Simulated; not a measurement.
# O2Ba2, LDA with spin-orbit coupling: a self-consistent calculation at fixed positions

Program: an electronic-structure code (development build), plane waves with its own PAW datasets. The cell matches entry 1527735 of the Crystallography Open Database, at 0.972 times its volume per atom.

## Input

Lengths are in Å, energies in eV and positions fractional. Keys for the starting density, mixing and convergence are left out.

```yaml
crystal:
  lattice:
    - [4.35552399, 0.0, 0.0]
    - [0.0, 4.35552399, 0.0]
    - [0.0, 0.0, 3.16585278]
  atoms:
    - { symbol: O, position: [0.0, 0.0, 0.0] }
    - { symbol: O, position: [0.5, 0.5, 0.0] }
    - { symbol: Ba, position: [0.0, 0.5, 0.4] }
    - { symbol: Ba, position: [0.5, 0.0, 0.6] }
kpoints:
  mp_grid: { grid: [4, 4, 6], shift: [0.0, 0.0, 0.5] }
magnetization:
  noncollinear: true
  spin_orbit: true
scf:
  occupations: { method: methfessel_paxton, width: 0.0587 }
hamiltonian:
  pseudopotentials: { kind: paw_fr }
  xc: lda
basis:
  ecutwfc: 420
```

## Result

- Free energy: -12683.3339 eV per cell, -3170.8335 eV per atom (its zero depends on the PAW datasets)
- Energy extrapolated to zero smearing: -12683.3339 eV per cell
- Valence electrons: 32
- k-points at the start of the run: 18
- Spin: spinor wavefunctions, with every site's spin moment under 0.01 μB

Electrons near each atom are the smooth valence density's integral over a sphere (radii in Å: O 0.95, Ba 1.40). The spheres may overlap, only waves up to 11 Å⁻¹ are summed, and the values aren't ionic charges.

| Atom | Electrons |
|---|---|
| O 1 | 5.66 |
| O 2 | 5.66 |
| Ba 3 | 7.64 |
| Ba 4 | 7.64 |

Long-wave Fourier components of the smooth valence density, as its integral over the cell times exp(-iG·r), in electrons:

| h k l | d, Å | Re | Im |
|---|---|---|---|
| 0 0 1 | 3.166 | 3.28 | 0.00 |
| 1 1 0 | 3.080 | 2.07 | 0.00 |
| 1 -1 0 | 3.080 | 2.07 | 0.00 |
| 0 1 1 | 2.561 | 0.00 | 2.82 |
| 0 1 -1 | 2.561 | 0.00 | -2.82 |
| 1 0 1 | 2.561 | 0.00 | -2.82 |
| 1 0 -1 | 2.561 | 0.00 | 2.82 |
| 1 1 1 | 2.208 | 9.33 | 0.00 |
| 1 1 -1 | 2.208 | 9.33 | 0.00 |
| 1 -1 1 | 2.208 | 9.33 | 0.00 |
| 1 -1 -1 | 2.208 | 9.33 | 0.00 |
| 0 2 0 | 2.178 | 9.60 | 0.00 |
| 2 0 0 | 2.178 | 9.60 | 0.00 |
| 0 2 1 | 1.794 | 4.29 | 0.00 |

This state isn't known to be the ground state.
